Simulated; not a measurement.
# Si4Nd2, PBE: a self-consistent calculation at fixed positions

Program: an electronic-structure code (development build), plane waves with its own PAW datasets. The cell is strained, with displaced atoms. It was generated, and needn't be a real material.

## Input

Lengths are in Å, energies in eV and positions fractional. Keys for the starting density, mixing and convergence are left out.

```yaml
crystal:
  lattice:
    - [0.015604, 3.967078, -0.026862]
    - [3.977397, 0.015604, -0.004939]
    - [2.004646, 2.035643, -6.54965]
  atoms:
    - { symbol: Si, position: [0.420315, 0.423394, 0.141993] }
    - { symbol: Si, position: [0.150898, 0.647951, 0.691621] }
    - { symbol: Si, position: [0.300129, 0.83845, 0.356962] }
    - { symbol: Si, position: [0.627064, 0.615789, 0.81909] }
    - { symbol: Nd, position: [0.956787, 0.981742, 0.988974] }
    - { symbol: Nd, position: [0.745982, 0.243167, 0.530698] }
kpoints:
  mp_grid: { grid: [5, 5, 3], shift: [0.5, 0.0, 0.5] }
magnetization:
  spin_polarized: true
scf:
  occupations: { method: fermi_dirac }
hamiltonian:
  pseudopotentials: { kind: paw }
  xc: pbe
basis:
  ecutwfc: 420
```

## Result

- Free energy: -17206.3910 eV per cell, -2867.7318 eV per atom (its zero depends on the PAW datasets)
- Energy extrapolated to zero smearing: -17206.2370 eV per cell
- Valence electrons: 44
- k-points at the start of the run: 38
- Spin: collinear
- Total spin moment of the cell: about 0.0 μB

Electrons near each atom are the smooth valence density's integral over a sphere (radii in Å: Si 1.40, Nd 1.40). The spheres may overlap, only waves up to 11 Å⁻¹ are summed, and the values aren't ionic charges. The spin moments are the program's own, from other spheres that don't overlap.

| Atom | Electrons | Spin moment, μB |
|---|---|---|
| Si 1 | 3.78 | 0.00 |
| Si 2 | 4.27 | 0.00 |
| Si 3 | 3.70 | -0.01 |
| Si 4 | 4.39 | 0.00 |
| Nd 5 | 11.86 | -3.04 |
| Nd 6 | 11.82 | 3.05 |

Long-wave Fourier components of the smooth valence density, as its integral over the cell times exp(-iG·r), in electrons:

| h k l | d, Å | Re | Im |
|---|---|---|---|
| 0 0 1 | 6.533 | 0.41 | 3.98 |
| 1 0 1 | 3.810 | 3.13 | -2.33 |
| 0 1 1 | 3.808 | 5.85 | 6.67 |
| 0 1 0 | 3.802 | 5.66 | -4.05 |
| 1 0 0 | 3.781 | 5.65 | 8.08 |
| 0 0 2 | 3.267 | 11.4 | -1.61 |
| 1 0 2 | 2.953 | 7.71 | 8.65 |
| 0 1 2 | 2.941 | 3.72 | -4.27 |
| 0 1 -1 | 2.933 | 4.93 | 6.63 |
| 1 0 -1 | 2.913 | 7.69 | -4.82 |
| 1 1 1 | 2.820 | -0.66 | 3.03 |
| 1 -1 0 | 2.798 | -0.02 | 0.75 |
| 1 1 2 | 2.600 | 11.4 | 0.91 |
| 1 -1 1 | 2.579 | 11.5 | 0.14 |

This state isn't known to be the ground state. An open f shell has many self-consistent states, and a run often ends in a higher one.
